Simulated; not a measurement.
# Cr2B6Ce, PBE: a self-consistent calculation at fixed positions

Program: an electronic-structure code (development build), plane waves with its own PAW datasets. The cell is disordered. It was generated, and needn't be a real material.

## Input

Lengths are in Å, energies in eV and positions fractional. Keys for the starting density, mixing and convergence are left out.

```yaml
crystal:
  lattice:
    - [4.483773, 0.470557, -0.296802]
    - [-0.054555, 4.200673, 0.810999]
    - [0.311793, -0.212011, 4.837719]
  atoms:
    - { symbol: Cr, position: [0.477739, 0.970277, 0.716502] }
    - { symbol: Cr, position: [0.112439, 0.131228, 0.053879] }
    - { symbol: B, position: [0.758615, 0.20097, 0.358126] }
    - { symbol: B, position: [0.175019, 0.676734, 0.93489] }
    - { symbol: B, position: [0.560494, 0.242969, 0.034698] }
    - { symbol: B, position: [0.815697, 0.542384, 0.019112] }
    - { symbol: B, position: [0.666752, 0.411066, 0.656019] }
    - { symbol: B, position: [0.565811, 0.880988, 0.271469] }
    - { symbol: Ce, position: [0.155055, 0.550652, 0.451324] }
kpoints:
  mp_grid: { grid: [4, 4, 4], shift: [0.0, 0.0, 0.0] }
magnetization:
  spin_polarized: false
scf:
  occupations: { method: fermi_dirac }
  lower_state_search: "off"
hamiltonian:
  pseudopotentials: { kind: paw }
  xc: pbe
basis:
  ecutwfc: 420
```

## Result

- Free energy: -14262.8199 eV per cell, -1584.7578 eV per atom (its zero depends on the PAW datasets)
- Energy extrapolated to zero smearing: -14262.6905 eV per cell
- Valence electrons: 58
- k-points at the start of the run: 36
- Spin: not polarised

Electrons near each atom are the smooth valence density's integral over a sphere (radii in Å: Cr 1.40, B 1.15, Ce 1.40). The spheres may overlap, only waves up to 11 Å⁻¹ are summed, and the values aren't ionic charges.

| Atom | Electrons |
|---|---|
| Cr 1 | 13.91 |
| Cr 2 | 13.98 |
| B 3 | 3.20 |
| B 4 | 3.03 |
| B 5 | 3.34 |
| B 6 | 3.06 |
| B 7 | 2.97 |
| B 8 | 2.94 |
| Ce 9 | 9.79 |

Long-wave Fourier components of the smooth valence density, as its integral over the cell times exp(-iG·r), in electrons:

| h k l | d, Å | Re | Im |
|---|---|---|---|
| 0 0 1 | 4.800 | 4.39 | 3.27 |
| 1 0 0 | 4.504 | -1.36 | -9.93 |
| 0 1 0 | 4.220 | 9.48 | -5.22 |
| 0 1 1 | 3.428 | 3.61 | -1.38 |
| 1 0 -1 | 3.314 | 7.30 | 9.14 |
| 1 0 1 | 3.256 | 6.27 | -14.7 |
| 1 1 0 | 3.208 | -8.47 | -7.38 |
| 1 -1 0 | 2.965 | -7.71 | 2.00 |
| 0 1 -1 | 2.962 | 10.4 | -12.7 |
| 1 1 1 | 2.798 | 3.19 | -16.8 |
| 1 -1 -1 | 2.662 | 9.11 | 6.19 |
| 1 1 -1 | 2.554 | 1.18 | -2.82 |
| 1 -1 1 | 2.403 | 12.4 | -11.4 |
| 0 0 2 | 2.400 | 2.10 | -6.21 |

This state isn't known to be the ground state.
